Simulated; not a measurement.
# Br4Be2, a composed functional: a self-consistent calculation at fixed positions

Program: an electronic-structure code (development build), plane waves with its own PAW datasets. The cell is disordered. It was generated, and needn't be a real material.

## Input

Lengths are in Å, energies in eV and positions fractional. Keys for the starting density, mixing and convergence are left out.

```yaml
crystal:
  lattice:
    - [4.337997, 0.959859, -0.824181]
    - [-0.229497, 6.489471, 0.033562]
    - [-0.681368, 0.043737, 6.021356]
  atoms:
    - { symbol: Br, position: [0.643776, 0.151846, 0.336171] }
    - { symbol: Br, position: [0.68899, 0.552127, 0.057966] }
    - { symbol: Br, position: [0.109595, 0.901182, 0.083077] }
    - { symbol: Br, position: [0.149408, 0.307611, 0.799517] }
    - { symbol: Be, position: [0.505629, 0.904997, 0.698903] }
    - { symbol: Be, position: [0.983955, 0.71432, 0.512984] }
kpoints:
  mp_grid: { grid: [4, 3, 3], shift: [0.5, 0.5, 0.5] }
magnetization:
  spin_polarized: false
scf:
  occupations: { method: fermi_dirac }
  lower_state_search: "off"
hamiltonian:
  pseudopotentials: { kind: paw }
  xc:
    exchange: { pbe: { weight: 1.0, kappa: 1.283, mu: 0.2054 } }
    correlation: pbesol
basis:
  ecutwfc: 420
```

## Result

- Free energy: -11328.8438 eV per cell, -1888.1406 eV per atom (its zero depends on the PAW datasets)
- Energy extrapolated to zero smearing: -11328.7492 eV per cell
- Valence electrons: 32
- k-points at the start of the run: 18
- Spin: not polarised

Electrons near each atom are the smooth valence density's integral over a sphere (radii in Å: Br 1.40, Be 1.31). The spheres may overlap, only waves up to 11 Å⁻¹ are summed, and the values aren't ionic charges.

| Atom | Electrons |
|---|---|
| Br 1 | 5.88 |
| Br 2 | 5.89 |
| Br 3 | 5.89 |
| Br 4 | 5.89 |
| Be 5 | 0.96 |
| Be 6 | 0.94 |

Long-wave Fourier components of the smooth valence density, as its integral over the cell times exp(-iG·r), in electrons:

| h k l | d, Å | Re | Im |
|---|---|---|---|
| 0 1 0 | 6.374 | 1.32 | -2.88 |
| 0 0 1 | 5.789 | 7.16 | -2.93 |
| 0 1 1 | 4.447 | -0.60 | -0.15 |
| 1 0 0 | 4.249 | 1.67 | 1.27 |
| 0 1 -1 | 4.141 | -4.79 | 6.68 |
| 1 0 -1 | 4.041 | -3.13 | -4.47 |
| 1 1 0 | 3.894 | 0.82 | -1.27 |
| 1 1 -1 | 3.635 | -0.72 | 0.39 |
| 1 -1 0 | 3.261 | 1.12 | -3.11 |
| 1 -1 -1 | 3.227 | 10.3 | -6.63 |
| 0 2 0 | 3.187 | -0.23 | 0.45 |
| 1 0 1 | 3.026 | 6.33 | 1.15 |
| 1 1 1 | 2.937 | 3.40 | -9.10 |
| 0 0 2 | 2.894 | -0.01 | -0.51 |

This state isn't known to be the ground state.
